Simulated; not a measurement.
# YBaFe2O5Mg2H4, a composed functional: a self-consistent calculation at fixed positions

Program: an electronic-structure code (development build), plane waves with its own PAW datasets. The cell is a stack of two films. It was generated, and needn't be a real material.

## Input

Lengths are in Å, energies in eV and positions fractional. Keys for the starting density, mixing and convergence are left out.

```yaml
crystal:
  lattice:
    - [4.216916, -0.000971, 0.000141]
    - [-0.000793, 3.441237, -0.000598]
    - [0.000431, -0.002247, 12.937078]
  atoms:
    - { symbol: "Y", position: [0.150838, 0.27873, 0.553741] }
    - { symbol: Ba, position: [0.230398, 0.300353, 0.239114] }
    - { symbol: Fe, position: [0.685584, 0.776275, 0.402535], spin: 4.0 }
    - { symbol: Fe, position: [0.718627, 0.78275, 0.089786], spin: -4.0 }
    - { symbol: O, position: [0.682956, 0.763584, 0.248897] }
    - { symbol: O, position: [0.644096, 0.287777, 0.450979] }
    - { symbol: O, position: [0.664496, 0.214092, 0.049416] }
    - { symbol: O, position: [0.192483, 0.763365, 0.429497] }
    - { symbol: O, position: [0.181721, 0.768602, 0.076909] }
    - { symbol: Mg, position: [0.448582, 0.217747, 0.777133] }
    - { symbol: Mg, position: [0.895219, 0.685082, 0.928797] }
    - { symbol: H, position: [0.712391, 0.132903, 0.861469] }
    - { symbol: H, position: [0.265824, 0.650319, 0.832127] }
    - { symbol: H, position: [0.147403, 0.204575, 0.666884] }
    - { symbol: H, position: [0.597734, 0.629692, 0.70812] }
kpoints:
  mp_grid: { grid: [4, 5, 2], shift: [0.5, 0.5, 0.0] }
magnetization:
  spin_polarized: true
scf:
  occupations: { method: fermi_dirac, width: 0.0388 }
hamiltonian:
  pseudopotentials: { kind: paw }
  xc:
    exchange: { pbe: { weight: 1.0, kappa: 0.743, mu: 0.2364 } }
    correlation: pbe
basis:
  ecutwfc: 420
```

## Result

- Free energy: -25549.8519 eV per cell, -1703.3235 eV per atom (its zero depends on the PAW datasets)
- Energy extrapolated to zero smearing: -25549.8393 eV per cell
- Valence electrons: 107
- k-points at the start of the run: 20
- Spin: collinear
- Total spin moment of the cell: about 0.3 μB

Electrons near each atom are the smooth valence density's integral over a sphere (radii in Å: Y 1.40, Ba 1.40, Fe 1.40, O 0.95, Mg 1.40, H 0.66). The spheres may overlap, only waves up to 11 Å⁻¹ are summed, and the values aren't ionic charges. The spin moments are the program's own, from other spheres that don't overlap.

| Atom | Electrons | Spin moment, μB |
|---|---|---|
| Y 1 | 9.22 | -0.01 |
| Ba 2 | 7.47 | 0.00 |
| Fe 3 | 16.29 | 2.80 |
| Fe 4 | 16.98 | -2.13 |
| O 5 | 5.67 | 0.05 |
| O 6 | 5.75 | 0.15 |
| O 7 | 5.81 | -0.20 |
| O 8 | 5.64 | 0.06 |
| O 9 | 5.59 | -0.13 |
| Mg 10 | 9.30 | 0.00 |
| Mg 11 | 9.06 | 0.00 |
| H 12 | 0.74 | 0.00 |
| H 13 | 0.69 | 0.00 |
| H 14 | 0.91 | 0.00 |
| H 15 | 0.64 | 0.00 |

Long-wave Fourier components of the smooth valence density, as its integral over the cell times exp(-iG·r), in electrons:

| h k l | d, Å | Re | Im |
|---|---|---|---|
| 0 0 1 | 12.937 | 1.98 | -20.9 |
| 0 0 2 | 6.468 | 16.2 | 3.98 |
| 0 0 3 | 4.312 | -6.15 | -27.3 |
| 1 0 0 | 4.217 | -8.65 | 19.4 |
| 1 0 1 | 4.009 | 17.0 | 12.6 |
| 1 0 -1 | 4.009 | -10.7 | 8.90 |
| 1 0 2 | 3.533 | 3.68 | 7.97 |
| 1 0 -2 | 3.532 | 16.9 | 14.9 |
| 0 1 0 | 3.441 | 1.61 | 18.2 |
| 0 1 -1 | 3.326 | -20.1 | 13.0 |
| 0 1 1 | 3.325 | 22.9 | 8.00 |
| 0 0 4 | 3.234 | -2.91 | -2.71 |
| 0 1 -2 | 3.038 | 6.63 | 14.4 |
| 0 1 2 | 3.038 | -7.70 | 9.39 |

This state isn't known to be the ground state.
